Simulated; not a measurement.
# YBr3Si, r2SCAN: a self-consistent calculation at fixed positions

Program: an electronic-structure code (development build), plane waves with its own PAW datasets. The cell is a known structure type with other elements put in, then strained and with its atoms displaced. It was generated, and needn't be a real material.

## Input

Lengths are in Å, energies in eV and positions fractional. Keys for the starting density, mixing and convergence are left out.

```yaml
crystal:
  lattice:
    - [5.149062, 0.041496, -0.017788]
    - [0.041496, 5.200156, 0.026239]
    - [-0.017788, 0.026239, 5.255093]
  atoms:
    - { symbol: "Y", position: [0.999395, 0.015404, 0.000185] }
    - { symbol: Br, position: [0.98465, 0.508833, 0.498733] }
    - { symbol: Br, position: [0.483906, 0.99406, 0.517715] }
    - { symbol: Br, position: [0.521925, 0.514309, 0.008589] }
    - { symbol: Si, position: [0.483167, 0.491328, 0.456643] }
kpoints:
  mp_grid: { grid: [4, 4, 4], shift: [0.5, 0.5, 0.0] }
magnetization:
  spin_polarized: false
scf:
  occupations: { method: fermi_dirac }
  lower_state_search: "off"
hamiltonian:
  pseudopotentials: { kind: paw }
  xc: r2scan
basis:
  ecutwfc: 500
```

## Result

- Free energy: -12877.8306 eV per cell, -2575.5661 eV per atom (its zero depends on the PAW datasets)
- Energy extrapolated to zero smearing: -12877.7228 eV per cell
- Valence electrons: 36
- k-points at the start of the run: 32
- Spin: not polarised

Electrons near each atom are the smooth valence density's integral over a sphere (radii in Å: Y 1.40, Br 1.40, Si 1.40). The spheres may overlap, only waves up to 11 Å⁻¹ are summed, and the values aren't ionic charges.

| Atom | Electrons |
|---|---|
| Y 1 | 8.66 |
| Br 2 | 6.13 |
| Br 3 | 6.12 |
| Br 4 | 6.16 |
| Si 5 | 3.19 |

Long-wave Fourier components of the smooth valence density, as its integral over the cell times exp(-iG·r), in electrons:

| h k l | d, Å | Re | Im |
|---|---|---|---|
| 0 0 1 | 5.255 | 0.34 | -0.40 |
| 0 1 0 | 5.199 | 0.23 | 0.04 |
| 1 0 0 | 5.149 | 0.31 | 0.45 |
| 0 1 1 | 3.715 | 3.97 | 0.54 |
| 1 0 -1 | 3.690 | 3.94 | 0.60 |
| 1 1 0 | 3.688 | 3.87 | -1.89 |
| 0 1 -1 | 3.677 | 3.97 | -1.60 |
| 1 0 1 | 3.665 | 3.96 | 0.87 |
| 1 -1 0 | 3.629 | 3.94 | -0.30 |
| 1 1 1 | 3.022 | 12.8 | -1.46 |
| 1 1 -1 | 3.016 | 12.7 | -0.08 |
| 1 -1 -1 | 3.003 | 12.6 | 1.64 |
| 1 -1 1 | 2.970 | 12.5 | 0.25 |
| 0 0 2 | 2.627 | 11.5 | -0.44 |

This state isn't known to be the ground state.
